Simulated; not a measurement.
# ReSi3La, a composed functional: a self-consistent calculation at fixed positions

Program: an electronic-structure code (development build), plane waves with its own PAW datasets. The cell is a known structure type with other elements put in, at an estimated volume. It was generated, and needn't be a real material.

## Input

Lengths are in Å, energies in eV and positions fractional. Keys for the starting density, mixing and convergence are left out.

```yaml
crystal:
  lattice:
    - [0.0, 4.337268, 0.0]
    - [4.337268, 0.0, 0.0]
    - [2.168634, 2.168634, -4.98249]
  atoms:
    - { symbol: Re, position: [0.0, 0.0, 0.0] }
    - { symbol: Si, position: [0.7599, 0.7599, 0.4802] }
    - { symbol: Si, position: [0.6088, 0.1088, 0.7824] }
    - { symbol: Si, position: [0.1088, 0.6088, 0.7824] }
    - { symbol: La, position: [0.3455, 0.3455, 0.309] }
kpoints:
  mp_grid: { grid: [3, 3, 2], shift: [0, 0, 0] }
magnetization:
  spin_polarized: false
scf:
  occupations: { method: fermi_dirac }
hamiltonian:
  pseudopotentials: { kind: paw }
  xc:
    exchange: hjs_pbesol
    correlation: pbesol
    exx: { coeff: 0.288, omega: 0.291 }
basis:
  ecutwfc: 420
```

## Result

The hybrid ran on the mesh above. Its free energy and density were then corrected to a 5×5×4 mesh, by adding the change that a PBEsol run showed between the two meshes.

- Free energy: -18854.1637 eV per cell, -3770.8327 eV per atom (its zero depends on the PAW datasets)
- Valence electrons: 38
- k-points at the start of the run: 8
- Spin: not polarised

Electrons near each atom are the smooth valence density's integral over a sphere (radii in Å: Re 1.40, Si 1.40, La 1.40). The spheres may overlap, only waves up to 11 Å⁻¹ are summed, and the values aren't ionic charges.

| Atom | Electrons |
|---|---|
| Re 1 | 14.00 |
| Si 2 | 3.54 |
| Si 3 | 3.57 |
| Si 4 | 3.57 |
| La 5 | 8.19 |

Long-wave Fourier components of the smooth valence density, as its integral over the cell times exp(-iG·r), in electrons:

| h k l | d, Å | Re | Im |
|---|---|---|---|
| 0 0 1 | 4.982 | 7.85 | -2.21 |
| 0 1 0 | 3.977 | 7.43 | -2.95 |
| 0 1 1 | 3.977 | 7.44 | 2.95 |
| 1 0 0 | 3.977 | 7.43 | -2.95 |
| 1 0 1 | 3.977 | 7.44 | 2.95 |
| 1 1 1 | 3.067 | 11.4 | 0.00 |
| 1 -1 0 | 3.067 | 11.4 | 0.00 |
| 0 1 2 | 2.637 | 9.86 | 1.42 |
| 0 1 -1 | 2.637 | 9.86 | -1.42 |
| 1 0 2 | 2.637 | 9.86 | 1.42 |
| 1 0 -1 | 2.637 | 9.86 | -1.42 |
| 1 1 0 | 2.612 | 4.93 | 4.12 |
| 1 1 2 | 2.612 | 4.94 | -4.11 |
| 1 -1 1 | 2.612 | 4.94 | -4.12 |

This state isn't known to be the ground state.
